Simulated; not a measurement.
# F12Ag2Pd2, PBE: a self-consistent calculation at fixed positions

Program: an electronic-structure code (development build), plane waves with its own PAW datasets. The cell is strained, with displaced atoms. It was generated, and needn't be a real material.

## Input

Lengths are in Å, energies in eV and positions fractional. Keys for the starting density, mixing and convergence are left out.

```yaml
crystal:
  lattice:
    - [2.219738, 4.222646, 0.027997]
    - [-4.774712, 0.083686, 0.034005]
    - [-2.198066, -1.112143, 9.639283]
  atoms:
    - { symbol: F, position: [0.355259, 0.957952, 0.113662] }
    - { symbol: F, position: [0.696397, 0.099278, 0.873704] }
    - { symbol: F, position: [0.009113, 0.427411, 0.377905] }
    - { symbol: F, position: [0.9565, 0.484661, 0.648192] }
    - { symbol: Ag, position: [0.503699, 0.461185, 0.49556] }
    - { symbol: F, position: [0.78503, 0.926964, 0.367692] }
    - { symbol: F, position: [0.241, 0.143862, 0.624619] }
    - { symbol: Ag, position: [0.97624, 0.010068, 0.989869] }
    - { symbol: F, position: [0.427004, 0.171299, 0.373389] }
    - { symbol: F, position: [0.570745, 0.806616, 0.608116] }
    - { symbol: F, position: [7.6e-05, 0.292989, 0.154311] }
    - { symbol: F, position: [0.01882, 0.759118, 0.859149] }
    - { symbol: F, position: [0.67338, 0.553163, 0.153311] }
    - { symbol: F, position: [0.324634, 0.421992, 0.853378] }
    - { symbol: Pd, position: [0.698122, 0.220537, 0.253706] }
    - { symbol: Pd, position: [0.277328, 0.770491, 0.740522] }
kpoints:
  mp_grid: { grid: [4, 4, 2], shift: [0.0, 0.5, 0.0] }
magnetization:
  spin_polarized: false
scf:
  occupations: { method: cold, width: 0.0152 }
  lower_state_search: "off"
hamiltonian:
  pseudopotentials: { kind: paw }
  xc: pbe
basis:
  ecutwfc: 420
```

## Result

- Free energy: -38808.1567 eV per cell, -2425.5098 eV per atom (its zero depends on the PAW datasets)
- Energy extrapolated to zero smearing: -38808.1572 eV per cell
- Valence electrons: 158
- k-points at the start of the run: 16
- Spin: not polarised

Electrons near each atom are the smooth valence density's integral over a sphere (radii in Å: F 0.96, Ag 1.40, Pd 1.40). The spheres may overlap, only waves up to 11 Å⁻¹ are summed, and the values aren't ionic charges.

| Atom | Electrons |
|---|---|
| F 1 | 6.67 |
| F 2 | 6.80 |
| F 3 | 6.75 |
| F 4 | 6.74 |
| Ag 5 | 18.36 |
| F 6 | 6.82 |
| F 7 | 6.75 |
| Ag 8 | 18.58 |
| F 9 | 6.81 |
| F 10 | 6.66 |
| F 11 | 6.77 |
| F 12 | 6.75 |
| F 13 | 6.84 |
| F 14 | 6.70 |
| Pd 15 | 19.59 |
| Pd 16 | 18.17 |

Long-wave Fourier components of the smooth valence density, as its integral over the cell times exp(-iG·r), in electrons:

| h k l | d, Å | Re | Im |
|---|---|---|---|
| 0 0 1 | 9.635 | -3.80 | 0.43 |
| 0 0 2 | 4.817 | -5.38 | 2.69 |
| 1 0 0 | 4.236 | -3.41 | 3.33 |
| 0 1 0 | 4.213 | 5.77 | -12.1 |
| 0 1 1 | 4.104 | -5.31 | 3.07 |
| 1 0 -1 | 4.043 | -3.39 | -2.87 |
| 1 -1 -1 | 4.009 | 3.11 | 1.65 |
| 1 -1 0 | 3.937 | -2.87 | 0.03 |
| 1 0 1 | 3.731 | 57.7 | 5.58 |
| 0 1 -1 | 3.655 | 56.3 | 4.65 |
| 1 -1 -2 | 3.503 | 53.0 | -2.65 |
| 0 1 2 | 3.451 | 8.35 | 2.73 |
| 1 0 -2 | 3.368 | 7.48 | -2.81 |
| 1 -1 1 | 3.364 | -3.78 | 4.12 |

This state isn't known to be the ground state.
